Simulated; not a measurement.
# RhZn, r2SCAN: a self-consistent calculation at fixed positions

Program: an electronic-structure code (development build), plane waves with its own PAW datasets. The cell is a known structure type with other elements put in, at an estimated volume. It was generated, and needn't be a real material.

## Input

Lengths are in Å, energies in eV and positions fractional. Keys for the starting density, mixing and convergence are left out.

```yaml
crystal:
  lattice:
    - [3.073807, 0.0, 0.0]
    - [0.0, 3.073807, 0.0]
    - [0.0, 0.0, 3.073807]
  atoms:
    - { symbol: Rh, position: [0.5, 0.5, 0.5] }
    - { symbol: Zn, position: [0.0, 0.0, 0.0] }
kpoints:
  mp_grid: { grid: [6, 6, 6], shift: [0.5, 0.5, 0.5] }
magnetization:
  spin_polarized: false
scf:
  occupations: { method: fermi_dirac }
  lower_state_search: "off"
hamiltonian:
  pseudopotentials: { kind: paw }
  xc: r2scan
basis:
  ecutwfc: 500
```

## Result

- Free energy: -9741.7062 eV per cell, -4870.8531 eV per atom (its zero depends on the PAW datasets)
- Energy extrapolated to zero smearing: -9741.6842 eV per cell
- Valence electrons: 29
- k-points at the start of the run: 10
- Spin: not polarised

Electrons near each atom are the smooth valence density's integral over a sphere (radii in Å: Rh 1.40, Zn 1.40). The spheres may overlap, only waves up to 11 Å⁻¹ are summed, and the values aren't ionic charges.

| Atom | Electrons |
|---|---|
| Rh 1 | 16.27 |
| Zn 2 | 11.39 |

Long-wave Fourier components of the smooth valence density, as its integral over the cell times exp(-iG·r), in electrons:

| h k l | d, Å | Re | Im |
|---|---|---|---|
| 0 0 1 | 3.074 | -2.38 | 0.00 |
| 0 1 0 | 3.074 | -2.38 | 0.00 |
| 1 0 0 | 3.074 | -2.38 | 0.00 |
| 0 1 1 | 2.174 | 14.3 | 0.00 |
| 0 1 -1 | 2.174 | 14.3 | 0.00 |
| 1 0 1 | 2.174 | 14.3 | 0.00 |
| 1 0 -1 | 2.174 | 14.3 | 0.00 |
| 1 1 0 | 2.174 | 14.3 | 0.00 |
| 1 -1 0 | 2.174 | 14.3 | 0.00 |
| 1 1 1 | 1.775 | 0.29 | 0.00 |
| 1 1 -1 | 1.775 | 0.29 | 0.00 |
| 1 -1 1 | 1.775 | 0.29 | 0.00 |
| 1 -1 -1 | 1.775 | 0.29 | 0.00 |
| 0 0 2 | 1.537 | 9.00 | 0.00 |

This state isn't known to be the ground state.
